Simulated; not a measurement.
# Bi2O4Rb2, a composed functional: a self-consistent calculation at fixed positions

Program: an electronic-structure code (development build), plane waves with its own PAW datasets. The cell is a known structure type with other elements put in, at an estimated volume. It was generated, and needn't be a real material.

## Input

Lengths are in Å, energies in eV and positions fractional. Keys for the starting density, mixing and convergence are left out.

```yaml
crystal:
  lattice:
    - [5.188526, 0.0, 0.0]
    - [2.594263, -6.523649, 0.0]
    - [0.0, 0.0, -5.894079]
  atoms:
    - { symbol: Bi, position: [0.0, 0.0, 0.75] }
    - { symbol: Bi, position: [0.0, 0.0, 0.25] }
    - { symbol: O, position: [0.104, 0.792, 0.0] }
    - { symbol: O, position: [0.896, 0.208, 0.5] }
    - { symbol: O, position: [0.896, 0.208, 0.0] }
    - { symbol: O, position: [0.104, 0.792, 0.5] }
    - { symbol: Rb, position: [0.308, 0.384, 0.75] }
    - { symbol: Rb, position: [0.692, 0.616, 0.25] }
kpoints:
  mp_grid: { grid: [3, 2, 2], shift: [0, 0, 0] }
magnetization:
  spin_polarized: false
scf:
  occupations: { method: fermi_dirac }
hamiltonian:
  pseudopotentials: { kind: paw }
  xc:
    exchange: hjs_pbesol
    correlation: pbesol
    exx: { coeff: 0.298, omega: 0.3 }
basis:
  ecutwfc: 420
```

## Result

The hybrid ran on the mesh above. Its free energy and density were then corrected to a 4×3×3 mesh, by adding the change that a PBEsol run showed between the two meshes.

- Free energy: -33303.7908 eV per cell, -4162.9739 eV per atom (its zero depends on the PAW datasets)
- Valence electrons: 72
- k-points at the start of the run: 8
- Spin: not polarised

Electrons near each atom are the smooth valence density's integral over a sphere (radii in Å: Bi 1.40, O 0.95, Rb 1.40). The spheres may overlap, only waves up to 11 Å⁻¹ are summed, and the values aren't ionic charges.

| Atom | Electrons |
|---|---|
| Bi 1 | 13.46 |
| Bi 2 | 13.46 |
| O 3 | 5.79 |
| O 4 | 5.79 |
| O 5 | 5.79 |
| O 6 | 5.79 |
| Rb 7 | 7.46 |
| Rb 8 | 7.46 |

Long-wave Fourier components of the smooth valence density, as the integral over the cell of the density times exp(-iG·r), in electrons:

| h k l | d, Å | Re | Im |
|---|---|---|---|
| 0 1 0 | 6.524 | 20.5 | 0.00 |
| 1 0 0 | 4.821 | 35.3 | 0.00 |
| 1 1 0 | 4.821 | 35.3 | 0.00 |
| 0 1 1 | 4.373 | 7.98 | 0.00 |
| 0 1 -1 | 4.373 | -7.98 | 0.00 |
| 1 0 1 | 3.732 | 9.89 | 0.00 |
| 1 0 -1 | 3.732 | -9.89 | 0.00 |
| 1 1 1 | 3.732 | -9.90 | 0.00 |
| 1 1 -1 | 3.732 | 9.90 | 0.00 |
| 1 2 0 | 3.333 | 18.1 | 0.00 |
| 1 -1 0 | 3.333 | 18.1 | 0.00 |
| 0 2 0 | 3.262 | 1.44 | 0.00 |
| 0 0 2 | 2.947 | -5.49 | 0.00 |
| 1 2 1 | 2.901 | 3.72 | 0.00 |

This state isn't known to be the ground state.
